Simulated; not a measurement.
# SrO6PTe, r2SCAN: a self-consistent calculation at fixed positions

Program: an electronic-structure code (development build), plane waves with its own PAW datasets. The cell is a known structure type with other elements put in, then strained and with its atoms displaced. It was generated, and needn't be a real material.

## Input

Lengths are in Å, energies in eV and positions fractional. Keys for the starting density, mixing and convergence are left out.

```yaml
crystal:
  lattice:
    - [2.522278, 4.446974, 0.018347]
    - [-2.554564, 4.465614, 0.007739]
    - [0.011316, 0.016067, 5.456253]
  atoms:
    - { symbol: Sr, position: [0.056484, 0.951606, 0.007079] }
    - { symbol: O, position: [0.379019, 0.588493, 0.324982] }
    - { symbol: O, position: [0.021542, 0.357036, 0.307877] }
    - { symbol: O, position: [0.67954, 0.987094, 0.316322] }
    - { symbol: O, position: [0.98826, 0.611343, 0.716838] }
    - { symbol: O, position: [0.612305, 0.346594, 0.64771] }
    - { symbol: O, position: [0.393389, 0.041183, 0.710969] }
    - { symbol: P, position: [0.684807, 0.653214, 0.518966] }
    - { symbol: Te, position: [0.361363, 0.313395, 0.522527] }
kpoints:
  mp_grid: { grid: [4, 4, 4], shift: [0.5, 0.5, 0.0] }
magnetization:
  spin_polarized: false
scf:
  occupations: { method: methfessel_paxton, width: 0.1409 }
  lower_state_search: "off"
hamiltonian:
  pseudopotentials: { kind: paw }
  xc: r2scan
basis:
  ecutwfc: 500
```

## Result

- Free energy: -14714.2113 eV per cell, -1634.9124 eV per atom (its zero depends on the PAW datasets)
- Energy extrapolated to zero smearing: -14714.2072 eV per cell
- Valence electrons: 67
- k-points at the start of the run: 32
- Spin: not polarised

Electrons near each atom are the smooth valence density's integral over a sphere (radii in Å: Sr 1.40, O 0.95, P 1.39, Te 1.40). The spheres may overlap, only waves up to 11 Å⁻¹ are summed, and the values aren't ionic charges.

| Atom | Electrons |
|---|---|
| Sr 1 | 8.00 |
| O 2 | 5.85 |
| O 3 | 5.70 |
| O 4 | 5.72 |
| O 5 | 5.78 |
| O 6 | 6.26 |
| O 7 | 5.99 |
| P 8 | 5.21 |
| Te 9 | 17.18 |

Long-wave Fourier components of the smooth valence density, as its integral over the cell times exp(-iG·r), in electrons:

| h k l | d, Å | Re | Im |
|---|---|---|---|
| 0 0 1 | 5.456 | -21.3 | 1.79 |
| 1 1 0 | 4.456 | -5.59 | 12.2 |
| 0 1 0 | 4.425 | -4.27 | -9.81 |
| 1 0 0 | 4.397 | -6.24 | -7.73 |
| 1 1 1 | 3.461 | 8.65 | -13.6 |
| 1 1 -1 | 3.441 | 11.3 | -5.14 |
| 0 1 -1 | 3.438 | 10.6 | 11.4 |
| 0 1 1 | 3.436 | 14.0 | 11.2 |
| 1 0 1 | 3.435 | 16.4 | 0.15 |
| 1 0 -1 | 3.413 | 13.8 | 5.39 |
| 0 0 2 | 2.728 | -3.91 | -1.45 |
| 1 2 0 | 2.572 | 1.75 | 1.93 |
| 2 1 0 | 2.556 | -0.86 | -4.94 |
| 1 -1 0 | 2.538 | 3.39 | -3.84 |

This state isn't known to be the ground state.
